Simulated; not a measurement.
# Bi2Cm2, PBE with spin-orbit coupling: a self-consistent calculation at fixed positions

Program: an electronic-structure code (development build), plane waves with its own PAW datasets. The cell is strained, with displaced atoms. It was generated, and needn't be a real material.

## Input

Lengths are in Å, energies in eV and positions fractional. Keys for the starting density, mixing and convergence are left out.

```yaml
crystal:
  lattice:
    - [-3.150133, -0.020268, 3.14704]
    - [3.114614, 0.007486, 3.11152]
    - [0.027754, 6.256336, -0.012781]
  atoms:
    - { symbol: Bi, position: [0.010251, 0.98354, 0.00393] }
    - { symbol: Bi, position: [0.505355, 0.492341, 0.497785] }
    - { symbol: Cm, position: [0.957993, 0.005522, 0.482131], spin: 7, spin_axis: [0.00444, 0.99999, -0.00204] }
    - { symbol: Cm, position: [0.515583, 0.496535, 0.002873], spin: 7, spin_axis: [0.00444, 0.99999, -0.00204] }
kpoints:
  mp_grid: { grid: [4, 4, 3], shift: [0.0, 0.5, 0.0] }
magnetization:
  noncollinear: true
  spin_orbit: true
scf:
  occupations: { method: fermi_dirac }
hamiltonian:
  pseudopotentials: { kind: paw_fr }
  xc: pbe
basis:
  ecutwfc: 420
```

## Result

- Free energy: -57492.8255 eV per cell, -14373.2064 eV per atom (its zero depends on the PAW datasets)
- Energy extrapolated to zero smearing: -57492.7926 eV per cell
- Valence electrons: 66
- k-points at the start of the run: 48
- Spin: spinor wavefunctions
- Total spin moment of the cell: about (-0.5, 13.2, 0.3) μB

Electrons near each atom are the smooth valence density's integral over a sphere (radii in Å: Bi 1.40, Cm 1.40). The spheres may overlap, only waves up to 11 Å⁻¹ are summed, and the values aren't ionic charges. The spin moments are the program's own, under a smooth weight round each atom that overlaps its neighbours', so an atom can show some of a neighbour's spin and they needn't add up to the total.

| Atom | Electrons | Spin moment (x, y, z), μB |
|---|---|---|
| Bi 1 | 13.16 | 0.00, -0.03, 0.00 |
| Bi 2 | 13.17 | 0.00, -0.03, 0.00 |
| Cm 3 | 15.37 | -0.23, 5.79, 0.15 |
| Cm 4 | 15.35 | -0.18, 5.79, 0.08 |

Long-wave Fourier components of the smooth valence density, as its integral over the cell times exp(-iG·r), in electrons:

| h k l | d, Å | Re | Im |
|---|---|---|---|
| 0 0 1 | 6.256 | 0.09 | -2.47 |
| 1 0 0 | 4.453 | -0.40 | 4.35 |
| 0 1 0 | 4.402 | -0.05 | -0.12 |
| 1 0 -1 | 3.643 | -3.35 | -1.66 |
| 1 0 1 | 3.612 | -2.66 | -3.89 |
| 0 1 1 | 3.606 | -3.51 | 0.43 |
| 0 1 -1 | 3.595 | -3.45 | 2.75 |
| 1 -1 0 | 3.132 | 35.8 | -0.34 |
| 1 1 0 | 3.129 | 36.1 | 1.94 |
| 0 0 2 | 3.128 | 36.2 | 1.67 |
| 1 -1 -1 | 2.811 | 0.08 | -2.87 |
| 1 1 -1 | 2.803 | 0.03 | -1.07 |
| 1 1 1 | 2.794 | 0.47 | -3.90 |
| 1 -1 1 | 2.791 | 0.54 | -5.64 |

This state isn't known to be the ground state. An open f shell has many self-consistent states, and a run often ends in a higher one.
